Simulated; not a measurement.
# B4Br12, PBE: a self-consistent calculation at fixed positions

Program: an electronic-structure code (development build), plane waves with its own PAW datasets. The cell is a slab in vacuum. It was generated, and needn't be a real material.

## Input

Lengths are in Å, energies in eV and positions fractional. Keys for the starting density, mixing and convergence are left out.

```yaml
crystal:
  lattice:
    - [6.511407, 0.0, 0.0]
    - [-0.306251, 6.779884, 0.0]
    - [0.0, 0.0, 19.048626]
  atoms:
    - { symbol: B, position: [0.366801, 0.246102, 0.143376] }
    - { symbol: B, position: [0.789418, 0.230995, 0.431612] }
    - { symbol: B, position: [0.837224, 0.733377, 0.237605] }
    - { symbol: B, position: [0.244249, 0.728633, 0.523443] }
    - { symbol: Br, position: [0.228572, 0.235712, 0.065595] }
    - { symbol: Br, position: [0.636828, 0.238965, 0.347699] }
    - { symbol: Br, position: [0.546857, 0.744951, 0.243277] }
    - { symbol: Br, position: [0.961563, 0.724549, 0.527485] }
    - { symbol: Br, position: [0.21496, 0.253968, 0.22974] }
    - { symbol: Br, position: [0.615961, 0.230616, 0.511465] }
    - { symbol: Br, position: [0.554244, 0.738157, 0.041036] }
    - { symbol: Br, position: [0.974522, 0.736206, 0.321116] }
    - { symbol: Br, position: [0.663255, 0.235963, 0.144305] }
    - { symbol: Br, position: [0.078487, 0.236163, 0.424714] }
    - { symbol: Br, position: [0.999707, 0.731624, 0.153027] }
    - { symbol: Br, position: [0.413708, 0.727388, 0.434557] }
kpoints:
  mp_grid: { grid: [3, 3, 1], shift: [0.0, 0.0, 0.0] }
magnetization:
  spin_polarized: false
scf:
  occupations: { method: fermi_dirac }
  lower_state_search: "off"
hamiltonian:
  pseudopotentials: { kind: paw }
  xc: pbe
basis:
  ecutwfc: 420
```

## Result

- Free energy: -34024.7555 eV per cell, -2126.5472 eV per atom (its zero depends on the PAW datasets)
- Energy extrapolated to zero smearing: -34024.5819 eV per cell
- Valence electrons: 96
- k-points at the start of the run: 5
- Spin: not polarised

Electrons near each atom are the smooth valence density's integral over a sphere (radii in Å: B 1.15, Br 1.40). The spheres may overlap, only waves up to 11 Å⁻¹ are summed, and the values aren't ionic charges.

| Atom | Electrons |
|---|---|
| B 1 | 3.32 |
| B 2 | 3.17 |
| B 3 | 3.19 |
| B 4 | 2.64 |
| Br 5 | 6.35 |
| Br 6 | 6.22 |
| Br 7 | 6.19 |
| Br 8 | 6.18 |
| Br 9 | 6.20 |
| Br 10 | 6.21 |
| Br 11 | 5.83 |
| Br 12 | 6.29 |
| Br 13 | 6.17 |
| Br 14 | 6.20 |
| Br 15 | 6.15 |
| Br 16 | 6.04 |

Long-wave Fourier components of the smooth valence density, as its integral over the cell times exp(-iG·r), in electrons:

| h k l | d, Å | Re | Im |
|---|---|---|---|
| 0 0 1 | 19.049 | -13.9 | -51.1 |
| 0 0 2 | 9.524 | 8.92 | -6.18 |
| 0 1 0 | 6.780 | -1.27 | -0.12 |
| 1 0 0 | 6.505 | -2.68 | 2.37 |
| 0 1 1 | 6.387 | -1.41 | -0.36 |
| 0 1 -1 | 6.387 | 2.42 | -1.40 |
| 0 0 3 | 6.349 | -15.3 | -9.39 |
| 1 0 1 | 6.156 | -4.62 | -3.39 |
| 1 0 -1 | 6.156 | -7.84 | -5.42 |
| 0 1 2 | 5.523 | 0.73 | -1.72 |
| 0 1 -2 | 5.523 | -0.23 | -2.30 |
| 1 0 2 | 5.372 | -5.94 | -0.64 |
| 1 0 -2 | 5.372 | -0.45 | -3.84 |
| 1 -1 0 | 4.803 | 1.29 | -5.44 |

This state isn't known to be the ground state.
